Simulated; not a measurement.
# Br2Mg, HSE06 with spin-orbit coupling: a self-consistent calculation at fixed positions

Program: an electronic-structure code (development build), plane waves with its own PAW datasets. The cell is a known structure type with other elements put in, at an estimated volume. It was generated, and needn't be a real material.

## Input

Lengths are in Å, energies in eV and positions fractional. Keys for the starting density, mixing and convergence are left out.

```yaml
crystal:
  lattice:
    - [1.907586, 3.304035, 0.0]
    - [-1.907586, 3.304035, 0.0]
    - [0.0, -2.202687, 6.222425]
  atoms:
    - { symbol: Br, position: [0.273, 0.273, 0.819] }
    - { symbol: Br, position: [0.727, 0.727, 0.181] }
    - { symbol: Mg, position: [0.0, 0.0, 0.0] }
kpoints:
  mp_grid: { grid: [3, 3, 2], shift: [0, 0, 0] }
magnetization:
  noncollinear: true
  spin_orbit: true
scf:
  occupations: { method: fermi_dirac, width: 0.0328 }
hamiltonian:
  pseudopotentials: { kind: paw_fr }
  xc: hse06
basis:
  ecutwfc: 420
```

## Result

The hybrid ran on the mesh above. Its free energy and density were then corrected to a 6×6×3 mesh, by adding the change that a PBE run showed between the two meshes.

- Free energy: -7496.4385 eV per cell, -2498.8128 eV per atom (its zero depends on the PAW datasets)
- Valence electrons: 24
- k-points at the start of the run: 8
- Spin: spinor wavefunctions, with every site's spin moment under 0.01 μB

Electrons near each atom are the smooth valence density's integral over a sphere (radii in Å: Br 1.40, Mg 1.40). The spheres may overlap, only waves up to 11 Å⁻¹ are summed, and the values aren't ionic charges.

| Atom | Electrons |
|---|---|
| Br 1 | 6.31 |
| Br 2 | 6.31 |
| Mg 3 | 9.41 |

Long-wave Fourier components of the smooth valence density, as the integral over the cell of the density times exp(-iG·r), in electrons:

| h k l | d, Å | Re | Im |
|---|---|---|---|
| 0 0 1 | 6.222 | 13.7 | 0.00 |
| 1 0 0 | 3.253 | 6.34 | 0.00 |
| 1 1 -1 | 3.253 | 6.34 | 0.00 |
| 0 1 0 | 3.253 | 6.34 | 0.00 |
| 0 1 -1 | 3.115 | 1.21 | 0.00 |
| 1 0 -1 | 3.115 | 1.21 | 0.00 |
| 1 1 0 | 3.115 | 1.21 | 0.00 |
| 0 0 2 | 3.111 | 3.36 | 0.00 |
| 1 1 -2 | 2.697 | 10.6 | 0.00 |
| 0 1 1 | 2.697 | 10.6 | 0.00 |
| 1 0 1 | 2.697 | 10.6 | 0.00 |
| 1 1 1 | 2.474 | 3.96 | 0.00 |
| 0 1 -2 | 2.474 | 3.96 | 0.00 |
| 1 0 -2 | 2.474 | 3.96 | 0.00 |

This state isn't known to be the ground state.
